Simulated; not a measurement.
# As2Cs2H4O8, r2SCAN: a self-consistent calculation at fixed positions

Program: an electronic-structure code (development build), plane waves with its own PAW datasets. The cell is a known structure type with other elements put in, at an estimated volume, with no exact symmetry. It was generated, and needn't be a real material.

## Input

Lengths are in Å, energies in eV and positions fractional. Keys for the starting density, mixing and convergence are left out.

```yaml
crystal:
  lattice:
    - [0.02934557, 5.59921672, 3.88687128]
    - [-0.03102073, -5.65592179, 3.96687051]
    - [5.70370723, 0.05965836, -3.92809688]
  atoms:
    - { symbol: As, position: [0.016936, 0.016062, 0.024136] }
    - { symbol: As, position: [0.737572, 0.251274, 0.497831] }
    - { symbol: Cs, position: [0.489518, 0.494824, 0.016948] }
    - { symbol: Cs, position: [0.236837, 0.737026, 0.476227] }
    - { symbol: H, position: [0.002943, 0.649292, 0.917188] }
    - { symbol: H, position: [0.724131, 0.10129, 0.101371] }
    - { symbol: H, position: [0.850526, 0.975912, 0.591419] }
    - { symbol: H, position: [0.394723, 0.264792, 0.428464] }
    - { symbol: O, position: [0.221864, 0.264329, 0.227816] }
    - { symbol: O, position: [0.042555, 0.971251, 0.767637] }
    - { symbol: O, position: [0.734475, 0.292287, 0.271129] }
    - { symbol: O, position: [0.039877, 0.460591, 0.74348] }
    - { symbol: O, position: [0.034608, 0.777997, 0.051427] }
    - { symbol: O, position: [0.738274, 0.952472, 0.936532] }
    - { symbol: O, position: [0.708113, 0.977556, 0.42782] }
    - { symbol: O, position: [0.529729, 0.261099, 0.567095] }
kpoints:
  mp_grid: { grid: [3, 3, 3], shift: [0.0, 0.0, 0.5] }
magnetization:
  spin_polarized: false
scf:
  occupations: { method: gaussian, width: 0.0154 }
  lower_state_search: "off"
hamiltonian:
  pseudopotentials: { kind: paw }
  xc: r2scan
basis:
  ecutwfc: 500
```

## Result

- Free energy: -25713.5096 eV per cell, -1607.0944 eV per atom (its zero depends on the PAW datasets)
- Energy extrapolated to zero smearing: -25713.5096 eV per cell
- Valence electrons: 100
- k-points at the start of the run: 14
- Spin: not polarised

Electrons near each atom are the smooth valence density's integral over a sphere (radii in Å: As 1.40, Cs 1.40, H 0.66, O 0.95). The spheres may overlap, only waves up to 11 Å⁻¹ are summed, and the values aren't ionic charges.

| Atom | Electrons |
|---|---|
| As 1 | 17.17 |
| As 2 | 16.55 |
| Cs 3 | 6.70 |
| Cs 4 | 6.69 |
| H 5 | 1.13 |
| H 6 | 0.59 |
| H 7 | 0.60 |
| H 8 | 0.76 |
| O 9 | 5.98 |
| O 10 | 5.71 |
| O 11 | 5.79 |
| O 12 | 5.65 |
| O 13 | 5.98 |
| O 14 | 5.85 |
| O 15 | 5.82 |
| O 16 | 5.93 |

Long-wave Fourier components of the smooth valence density, as its integral over the cell times exp(-iG·r), in electrons:

| h k l | d, Å | Re | Im |
|---|---|---|---|
| 0 0 1 | 5.703 | 0.65 | -3.26 |
| 0 1 -1 | 5.652 | 15.8 | 17.2 |
| 1 -1 0 | 5.627 | 0.04 | -1.39 |
| 0 1 0 | 5.621 | 16.2 | -17.4 |
| 1 0 0 | 5.594 | 16.0 | 13.5 |
| 1 0 -1 | 5.566 | 17.9 | -17.9 |
| 1 -1 1 | 4.027 | 34.7 | 0.13 |
| 1 -1 -1 | 3.984 | 34.3 | 1.51 |
| 1 1 -1 | 3.927 | 1.23 | -0.29 |
| 0 1 -2 | 3.289 | 18.2 | -1.16 |
| 1 0 1 | 3.277 | 18.9 | -5.15 |
| 1 -2 1 | 3.271 | 4.47 | 17.3 |
| 0 1 1 | 3.270 | 2.26 | 15.5 |
| 1 0 -2 | 3.260 | 3.80 | 16.5 |

This state isn't known to be the ground state.
